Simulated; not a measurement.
# Ge2H2, r2SCANh: a self-consistent calculation at fixed positions

Program: an electronic-structure code (development build), plane waves with its own PAW datasets. The cell is a known structure type with other elements put in, then strained and with its atoms displaced. It was generated, and needn't be a real material.

## Input

Lengths are in Å, energies in eV and positions fractional. Keys for the starting density, mixing and convergence are left out.

```yaml
crystal:
  lattice:
    - [3.997987, -0.006826, -0.009204]
    - [-2.004905, 3.447581, 0.006305]
    - [-0.012977, 0.002773, 5.628108]
  atoms:
    - { symbol: Ge, position: [0.293924, 0.653139, 0.054227] }
    - { symbol: Ge, position: [0.634337, 0.302318, 0.932055] }
    - { symbol: H, position: [0.31177, 0.625689, 0.340535] }
    - { symbol: H, position: [0.627459, 0.293231, 0.632185] }
kpoints:
  mp_grid: { grid: [3, 3, 2], shift: [0, 0, 0] }
magnetization:
  spin_polarized: false
scf:
  occupations: { method: gaussian, width: 0.0159 }
hamiltonian:
  pseudopotentials: { kind: paw }
  xc: r2scanh
basis:
  ecutwfc: 500
```

## Result

The hybrid ran on the mesh above. Its free energy and density were then corrected to a 5×5×3 mesh, by adding the change that an r2SCAN run showed between the two meshes.

- Free energy: -8636.2896 eV per cell, -2159.0724 eV per atom (its zero depends on the PAW datasets)
- Valence electrons: 30
- k-points at the start of the run: 10
- Spin: not polarised

Electrons near each atom are the smooth valence density's integral over a sphere (radii in Å: Ge 1.40, H 0.66). The spheres may overlap, only waves up to 11 Å⁻¹ are summed, and the values aren't ionic charges.

| Atom | Electrons |
|---|---|
| Ge 1 | 13.19 |
| Ge 2 | 13.13 |
| H 3 | 0.64 |
| H 4 | 0.61 |

Long-wave Fourier components of the smooth valence density, as its integral over the cell times exp(-iG·r), in electrons:

| h k l | d, Å | Re | Im |
|---|---|---|---|
| 0 0 1 | 5.628 | 21.7 | 0.90 |
| 1 -1 0 | 3.463 | -12.4 | -0.95 |
| 1 0 0 | 3.453 | -10.6 | -2.40 |
| 0 1 0 | 3.444 | -10.1 | -1.50 |
| 1 -1 -1 | 2.955 | -16.6 | -0.59 |
| 1 0 -1 | 2.948 | -0.91 | -0.27 |
| 1 -1 1 | 2.943 | -2.77 | -0.49 |
| 0 1 1 | 2.939 | -0.37 | 0.14 |
| 1 0 1 | 2.938 | -14.8 | -4.06 |
| 0 1 -1 | 2.936 | -14.9 | -1.49 |
| 0 0 2 | 2.814 | 13.1 | 1.09 |
| 1 -1 -2 | 2.189 | -14.4 | -0.23 |
| 1 0 -2 | 2.185 | 3.44 | 0.55 |
| 0 1 2 | 2.180 | 3.87 | 0.77 |

This state isn't known to be the ground state.
